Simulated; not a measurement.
# Se8La6, a composed functional: a self-consistent calculation at fixed positions

Program: an electronic-structure code (development build), plane waves with its own PAW datasets. The cell is a slab in vacuum. It was generated, and needn't be a real material.

## Input

Lengths are in Å, energies in eV and positions fractional. Keys for the starting density, mixing and convergence are left out.

```yaml
crystal:
  lattice:
    - [8.031782, 0.0, 0.0]
    - [-2.540762, -6.956884, 0.0]
    - [0.0, 0.0, 18.771593]
  atoms:
    - { symbol: Se, position: [0.841271, 0.77724, 0.232958] }
    - { symbol: Se, position: [0.801396, 0.93912, 0.031087] }
    - { symbol: Se, position: [0.194579, 0.016213, 0.206798] }
    - { symbol: Se, position: [0.788441, 0.264479, 0.134954] }
    - { symbol: Se, position: [0.287225, 0.970725, 0.015031] }
    - { symbol: Se, position: [0.558931, 0.49937, 0.070731] }
    - { symbol: Se, position: [0.527994, 0.98618, 0.303642] }
    - { symbol: Se, position: [0.221245, 0.549571, 0.184773] }
    - { symbol: La, position: [0.138259, 0.258314, 0.049435] }
    - { symbol: La, position: [0.992633, 0.161516, 0.285275] }
    - { symbol: La, position: [0.526905, 0.853099, 0.144998] }
    - { symbol: La, position: [0.992425, 0.686875, 0.111444] }
    - { symbol: La, position: [0.192472, 0.756926, 0.328085] }
    - { symbol: La, position: [0.550037, 0.384037, 0.229498] }
kpoints:
  mp_grid: { grid: [3, 3, 1], shift: [0.0, 0.0, 0.0] }
magnetization:
  spin_polarized: false
scf:
  occupations: { method: fermi_dirac }
  lower_state_search: "off"
hamiltonian:
  pseudopotentials: { kind: paw }
  xc: { exchange: pbe, correlation: vwn5 }
basis:
  ecutwfc: 420
```

## Result

- Free energy: -81975.1996 eV per cell, -5855.3714 eV per atom (its zero depends on the PAW datasets)
- Energy extrapolated to zero smearing: -81975.0950 eV per cell
- Valence electrons: 194
- k-points at the start of the run: 5
- Spin: not polarised

Electrons near each atom are the smooth valence density's integral over a sphere (radii in Å: Se 1.40, La 1.40). The spheres may overlap, only waves up to 11 Å⁻¹ are summed, and the values aren't ionic charges.

| Atom | Electrons |
|---|---|
| Se 1 | 15.25 |
| Se 2 | 15.05 |
| Se 3 | 15.27 |
| Se 4 | 15.11 |
| Se 5 | 15.00 |
| Se 6 | 15.01 |
| Se 7 | 15.13 |
| Se 8 | 15.26 |
| La 9 | 8.18 |
| La 10 | 8.23 |
| La 11 | 8.23 |
| La 12 | 8.29 |
| La 13 | 8.25 |
| La 14 | 8.18 |

Long-wave Fourier components of the smooth valence density, as its integral over the cell times exp(-iG·r), in electrons:

| h k l | d, Å | Re | Im |
|---|---|---|---|
| 0 0 1 | 18.772 | 82.1 | -132 |
| 0 0 2 | 9.386 | -29.9 | -63.5 |
| 1 0 0 | 7.544 | 1.26 | -3.94 |
| 1 0 1 | 7.000 | -0.92 | 1.49 |
| 1 0 -1 | 7.000 | 3.64 | 6.24 |
| 0 1 0 | 6.957 | 30.5 | 14.3 |
| 0 1 1 | 6.523 | 17.1 | -14.4 |
| 0 1 -1 | 6.523 | -5.34 | 14.5 |
| 1 -1 0 | 6.305 | 1.63 | -5.71 |
| 0 0 3 | 6.257 | 4.30 | -0.04 |
| 1 -1 1 | 5.976 | 12.4 | 2.02 |
| 1 -1 -1 | 5.976 | 18.4 | -8.71 |
| 1 0 2 | 5.880 | 4.32 | -0.46 |
| 1 0 -2 | 5.880 | -13.7 | 9.01 |

This state isn't known to be the ground state.
